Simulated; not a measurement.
# Tl2Ga2Se4, PBE: a self-consistent calculation at fixed positions

Program: an electronic-structure code (development build), plane waves with its own PAW datasets. The cell is strained, with displaced atoms. It was generated, and needn't be a real material.

## Input

Lengths are in Å, energies in eV and positions fractional. Keys for the starting density, mixing and convergence are left out.

```yaml
crystal:
  lattice:
    - [-0.075809, 0.008295, 6.271216]
    - [3.810873, -3.870278, 3.082835]
    - [3.947415, 3.931012, -3.177971]
  atoms:
    - { symbol: Tl, position: [0.229364, 0.000877, 0.963171] }
    - { symbol: Tl, position: [0.761325, 0.991402, 0.007903] }
    - { symbol: Ga, position: [0.727866, 0.49129, 0.464519] }
    - { symbol: Ga, position: [0.234091, 0.519505, 0.501665] }
    - { symbol: Se, position: [0.637262, 0.507903, 0.798285] }
    - { symbol: Se, position: [0.198381, 0.144054, 0.505101] }
    - { symbol: Se, position: [0.364206, 0.507372, 0.22194] }
    - { symbol: Se, position: [0.819064, 0.811764, 0.462828] }
kpoints:
  mp_grid: { grid: [4, 4, 3], shift: [0.5, 0.5, 0.0] }
magnetization:
  spin_polarized: false
scf:
  occupations: { method: fermi_dirac }
  lower_state_search: "off"
hamiltonian:
  pseudopotentials: { kind: paw }
  xc: pbe
basis:
  ecutwfc: 420
```

## Result

- Free energy: -52332.5021 eV per cell, -6541.5628 eV per atom (its zero depends on the PAW datasets)
- Energy extrapolated to zero smearing: -52332.5014 eV per cell
- Valence electrons: 116
- k-points at the start of the run: 24
- Spin: not polarised

Electrons near each atom are the smooth valence density's integral over a sphere (radii in Å: Tl 1.40, Ga 1.40, Se 1.40). The spheres may overlap, only waves up to 11 Å⁻¹ are summed, and the values aren't ionic charges.

| Atom | Electrons |
|---|---|
| Tl 1 | 11.19 |
| Tl 2 | 11.20 |
| Ga 3 | 12.73 |
| Ga 4 | 12.54 |
| Se 5 | 15.17 |
| Se 6 | 15.01 |
| Se 7 | 15.53 |
| Se 8 | 15.17 |

Long-wave Fourier components of the smooth valence density, as its integral over the cell times exp(-iG·r), in electrons:

| h k l | d, Å | Re | Im |
|---|---|---|---|
| 0 0 1 | 5.546 | -22.9 | -3.73 |
| 0 1 0 | 5.460 | -15.8 | 4.54 |
| 1 0 -1 | 4.935 | -0.33 | 3.07 |
| 1 0 0 | 4.896 | -6.23 | -0.48 |
| 1 1 -1 | 4.882 | -3.18 | -0.35 |
| 1 1 0 | 4.819 | 4.77 | -2.09 |
| 0 1 -1 | 3.904 | 16.0 | -4.65 |
| 0 1 1 | 3.878 | 21.7 | 1.81 |
| 2 1 -1 | 3.135 | 11.9 | -3.18 |
| 1 0 -2 | 3.080 | 34.8 | -0.81 |
| 1 1 -2 | 3.073 | -34.2 | 0.17 |
| 1 -1 -1 | 3.054 | -30.6 | 5.25 |
| 1 0 1 | 3.052 | -19.3 | 2.05 |
| 1 -1 0 | 3.051 | 36.5 | -3.73 |

This state isn't known to be the ground state.
